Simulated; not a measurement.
# SbKF6Cs2, r2SCAN: a self-consistent calculation at fixed positions

Program: an electronic-structure code (development build), plane waves with its own PAW datasets. The cell is disordered. It was generated, and needn't be a real material.

## Input

Lengths are in Å, energies in eV and positions fractional. Keys for the starting density, mixing and convergence are left out.

```yaml
crystal:
  lattice:
    - [5.493995, 0.480245, 0.333861]
    - [-0.220204, 7.192086, 0.19988]
    - [-1.576489, -0.365335, 5.623354]
  atoms:
    - { symbol: Sb, position: [0.778653, 0.747688, 0.247002] }
    - { symbol: K, position: [0.579408, 0.731248, 0.711092] }
    - { symbol: F, position: [0.383992, 0.105668, 0.728082] }
    - { symbol: F, position: [0.08198, 0.535472, 0.484426] }
    - { symbol: F, position: [0.359037, 0.415895, 0.575001] }
    - { symbol: F, position: [0.029167, 0.834385, 0.734048] }
    - { symbol: F, position: [0.127642, 0.765232, 0.49096] }
    - { symbol: F, position: [0.908172, 0.45114, 0.218855] }
    - { symbol: Cs, position: [0.830295, 0.227911, 0.59973] }
    - { symbol: Cs, position: [0.252701, 0.011024, 0.167127] }
kpoints:
  mp_grid: { grid: [4, 3, 3], shift: [0.5, 0.5, 0.0] }
magnetization:
  spin_polarized: false
scf:
  occupations: { method: gaussian, width: 0.0158 }
  lower_state_search: "off"
hamiltonian:
  pseudopotentials: { kind: paw }
  xc: r2scan
basis:
  ecutwfc: 500
```

## Result

- Free energy: -24264.2916 eV per cell, -2426.4292 eV per atom (its zero depends on the PAW datasets)
- Energy extrapolated to zero smearing: -24264.2916 eV per cell
- Valence electrons: 84
- k-points at the start of the run: 18
- Spin: not polarised

Electrons near each atom are the smooth valence density's integral over a sphere (radii in Å: Sb 1.40, K 1.40, F 0.96, Cs 1.40). The spheres may overlap, only waves up to 11 Å⁻¹ are summed, and the values aren't ionic charges.

| Atom | Electrons |
|---|---|
| Sb 1 | 12.93 |
| K 2 | 7.89 |
| F 3 | 6.68 |
| F 4 | 6.69 |
| F 5 | 6.60 |
| F 6 | 6.69 |
| F 7 | 6.75 |
| F 8 | 6.68 |
| Cs 9 | 6.70 |
| Cs 10 | 6.71 |

Long-wave Fourier components of the smooth valence density, as its integral over the cell times exp(-iG·r), in electrons:

| h k l | d, Å | Re | Im |
|---|---|---|---|
| 0 1 0 | 7.185 | -2.34 | 17.7 |
| 0 0 1 | 5.714 | -22.8 | 1.92 |
| 1 0 0 | 5.388 | 11.7 | -0.45 |
| 0 1 -1 | 4.506 | 4.14 | -10.1 |
| 0 1 1 | 4.439 | 16.5 | 5.25 |
| 1 1 0 | 4.426 | -14.2 | 2.58 |
| 1 0 -1 | 4.421 | -16.9 | 18.9 |
| 1 -1 0 | 4.204 | 1.80 | -13.6 |
| 1 1 -1 | 3.862 | 2.08 | -26.7 |
| 1 -1 -1 | 3.675 | 8.09 | -4.56 |
| 0 2 0 | 3.593 | -9.73 | 3.43 |
| 1 0 1 | 3.558 | 6.45 | -4.22 |
| 1 1 1 | 3.222 | -10.1 | -1.27 |
| 1 -1 1 | 3.156 | 3.28 | -0.89 |

This state isn't known to be the ground state.
